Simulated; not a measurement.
# Ga6Hf4, a composed functional: a self-consistent calculation at fixed positions

Program: an electronic-structure code (development build), plane waves with its own PAW datasets. The cell is strained, with displaced atoms. It was generated, and needn't be a real material.

## Input

Lengths are in Å, energies in eV and positions fractional. Keys for the starting density, mixing and convergence are left out.

```yaml
crystal:
  lattice:
    - [-4.836884, 0.015232, 2.778916]
    - [4.819482, -0.031803, 2.749015]
    - [-0.042794, 6.974552, 2.743328]
  atoms:
    - { symbol: Ga, position: [0.628489, 0.616592, 0.016994] }
    - { symbol: Ga, position: [0.362542, 0.863208, 0.518714] }
    - { symbol: Hf, position: [0.761042, 0.104403, 0.123031] }
    - { symbol: Hf, position: [0.243642, 0.869735, 0.878055] }
    - { symbol: Hf, position: [0.889875, 0.042675, 0.603193] }
    - { symbol: Hf, position: [0.647295, 0.478856, 0.396841] }
    - { symbol: Ga, position: [0.201084, 0.614642, 0.229852] }
    - { symbol: Ga, position: [0.801637, 0.44499, 0.738992] }
    - { symbol: Ga, position: [0.320925, 0.446939, 0.73945] }
    - { symbol: Ga, position: [0.192221, 0.073814, 0.251139] }
kpoints:
  mp_grid: { grid: [4, 4, 3], shift: [0.0, 0.5, 0.5] }
magnetization:
  spin_polarized: false
scf:
  occupations: { method: gaussian, width: 0.0764 }
  lower_state_search: "off"
hamiltonian:
  pseudopotentials: { kind: paw }
  xc: { exchange: r2scan, correlation: pbe }
basis:
  ecutwfc: 500
```

## Result

- Free energy: -85665.7869 eV per cell, -8566.5787 eV per atom (its zero depends on the PAW datasets)
- Energy extrapolated to zero smearing: -85665.7811 eV per cell
- Valence electrons: 182
- k-points at the start of the run: 24
- Spin: not polarised

Electrons near each atom are the smooth valence density's integral over a sphere (radii in Å: Ga 1.40, Hf 1.40). The spheres may overlap, only waves up to 11 Å⁻¹ are summed, and the values aren't ionic charges.

| Atom | Electrons |
|---|---|
| Ga 1 | 12.20 |
| Ga 2 | 12.31 |
| Hf 3 | 23.83 |
| Hf 4 | 23.89 |
| Hf 5 | 23.82 |
| Hf 6 | 23.86 |
| Ga 7 | 12.33 |
| Ga 8 | 12.27 |
| Ga 9 | 12.27 |
| Ga 10 | 12.28 |

Long-wave Fourier components of the smooth valence density, as its integral over the cell times exp(-iG·r), in electrons:

| h k l | d, Å | Re | Im |
|---|---|---|---|
| 0 0 1 | 6.982 | -3.95 | 0.05 |
| 1 -1 0 | 4.828 | -4.68 | -1.96 |
| 1 0 0 | 4.549 | -2.74 | 10.2 |
| 1 0 1 | 4.548 | 11.5 | -1.03 |
| 0 1 0 | 4.540 | 11.0 | 4.67 |
| 0 1 1 | 4.512 | -0.61 | 12.3 |
| 1 -1 1 | 3.989 | -16.1 | 1.31 |
| 1 -1 -1 | 3.953 | -16.1 | 3.96 |
| 0 0 2 | 3.491 | -8.26 | -9.37 |
| 0 1 -1 | 3.353 | 14.5 | 5.73 |
| 1 0 -1 | 3.346 | -11.6 | -15.9 |
| 1 0 2 | 3.345 | 15.0 | 1.49 |
| 0 1 2 | 3.320 | -7.04 | -16.2 |
| 1 -1 2 | 2.842 | 58.1 | -0.55 |

This state isn't known to be the ground state.
